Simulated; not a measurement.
# Hg2I4, PBE: a self-consistent calculation at fixed positions

Program: an electronic-structure code (development build), plane waves with its own PAW datasets. The cell is strained, with displaced atoms. It was generated, and needn't be a real material.

## Input

Lengths are in Å, energies in eV and positions fractional. Keys for the starting density, mixing and convergence are left out.

```yaml
crystal:
  lattice:
    - [4.170255, -0.008405, -0.024032]
    - [-0.008405, 4.181249, 0.020148]
    - [-0.068175, 0.057157, 11.930906]
  atoms:
    - { symbol: Hg, position: [0.027237, 0.026847, 0.961743] }
    - { symbol: Hg, position: [0.507799, 0.623511, 0.487516] }
    - { symbol: I, position: [0.913933, 0.493143, 0.129067] }
    - { symbol: I, position: [0.93308, 0.431483, 0.664276] }
    - { symbol: I, position: [0.475597, 0.041029, 0.346738] }
    - { symbol: I, position: [0.553844, 0.04915, 0.829193] }
kpoints:
  mp_grid: { grid: [4, 4, 2], shift: [0.5, 0.0, 0.5] }
magnetization:
  spin_polarized: false
scf:
  occupations: { method: fermi_dirac }
  lower_state_search: "off"
hamiltonian:
  pseudopotentials: { kind: paw }
  xc: pbe
basis:
  ecutwfc: 420
```

## Result

- Free energy: -57678.1613 eV per cell, -9613.0269 eV per atom (its zero depends on the PAW datasets)
- Energy extrapolated to zero smearing: -57678.1610 eV per cell
- Valence electrons: 108
- k-points at the start of the run: 16
- Spin: not polarised

Electrons near each atom are the smooth valence density's integral over a sphere (radii in Å: Hg 1.40, I 1.40). The spheres may overlap, only waves up to 11 Å⁻¹ are summed, and the values aren't ionic charges.

| Atom | Electrons |
|---|---|
| Hg 1 | 18.67 |
| Hg 2 | 18.66 |
| I 3 | 15.07 |
| I 4 | 15.09 |
| I 5 | 15.20 |
| I 6 | 15.20 |

Long-wave Fourier components of the smooth valence density, as the integral over the cell of the density times exp(-iG·r), in electrons:

| h k l | d, Å | Re | Im |
|---|---|---|---|
| 0 0 1 | 11.930 | 0.87 | 6.18 |
| 0 0 2 | 5.965 | 12.0 | 9.16 |
| 0 1 0 | 4.181 | 4.27 | -4.69 |
| 1 0 0 | 4.170 | -2.17 | 12.1 |
| 0 0 3 | 3.977 | -0.70 | -5.13 |
| 0 1 1 | 3.958 | 27.0 | -6.42 |
| 1 0 -1 | 3.951 | 36.2 | -4.81 |
| 0 1 -1 | 3.934 | 14.8 | -14.7 |
| 1 0 1 | 3.922 | 27.7 | 7.98 |
| 0 1 2 | 3.439 | -1.33 | 56.7 |
| 1 0 -2 | 3.436 | -6.57 | 28.6 |
| 0 1 -2 | 3.409 | -2.33 | -31.5 |
| 1 0 2 | 3.400 | 11.9 | -38.8 |
| 0 0 4 | 2.982 | -8.56 | 7.72 |

This state isn't known to be the ground state.
